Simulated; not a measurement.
# LaPb2, a composed functional: a self-consistent calculation at fixed positions

Program: an electronic-structure code (development build), plane waves with its own PAW datasets. The cell is a known structure type with other elements put in, at an estimated volume. It was generated, and needn't be a real material.

## Input

Lengths are in Å, energies in eV and positions fractional. Keys for the starting density, mixing and convergence are left out.

```yaml
crystal:
  lattice:
    - [4.802694, 0.0, 0.0]
    - [-2.401347, 4.159259, 0.0]
    - [0.0, 0.0, 4.931867]
  atoms:
    - { symbol: La, position: [0.0, 0.0, 0.0] }
    - { symbol: Pb, position: [0.6667, 0.3333, 0.5] }
    - { symbol: Pb, position: [0.3334, 0.6667, 0.5] }
kpoints:
  mp_grid: { grid: [3, 3, 2], shift: [0, 0, 0] }
magnetization:
  spin_polarized: false
scf:
  occupations: { method: fermi_dirac }
hamiltonian:
  pseudopotentials: { kind: paw }
  xc: { exchange: pbesol, correlation: pbesol, exx: { coeff: 0.135 } }
basis:
  ecutwfc: 420
```

## Result

The hybrid ran on the mesh above. Its free energy and density were then corrected to a 4×4×4 mesh, by adding the change that a PBEsol run showed between the two meshes.

- Free energy: -29732.9459 eV per cell, -9910.9820 eV per atom (its zero depends on the PAW datasets)
- Valence electrons: 39
- k-points at the start of the run: 8
- Spin: not polarised

Electrons near each atom are the smooth valence density's integral over a sphere (radii in Å: La 1.40, Pb 1.40). The spheres may overlap, only waves up to 11 Å⁻¹ are summed, and the values aren't ionic charges.

| Atom | Electrons |
|---|---|
| La 1 | 8.07 |
| Pb 2 | 12.24 |
| Pb 3 | 12.24 |

Long-wave Fourier components of the smooth valence density, as its integral over the cell times exp(-iG·r), in electrons:

| h k l | d, Å | Re | Im |
|---|---|---|---|
| 0 0 1 | 4.932 | -14.5 | 0.00 |
| 0 1 0 | 4.159 | -3.80 | 0.00 |
| 1 0 0 | 4.159 | -3.80 | 0.00 |
| 1 -1 0 | 4.159 | -3.80 | 0.00 |
| 0 1 1 | 3.179 | 12.2 | 0.00 |
| 0 1 -1 | 3.179 | 12.2 | 0.00 |
| 1 0 1 | 3.179 | 12.2 | 0.00 |
| 1 0 -1 | 3.179 | 12.2 | 0.00 |
| 1 -1 1 | 3.179 | 12.2 | 0.00 |
| 1 -1 -1 | 3.179 | 12.2 | 0.00 |
| 0 0 2 | 2.466 | 14.3 | 0.00 |
| 1 1 0 | 2.401 | 13.9 | 0.00 |
| 1 -2 0 | 2.401 | 13.9 | 0.00 |
| 2 -1 0 | 2.401 | 13.9 | -0.01 |

This state isn't known to be the ground state.
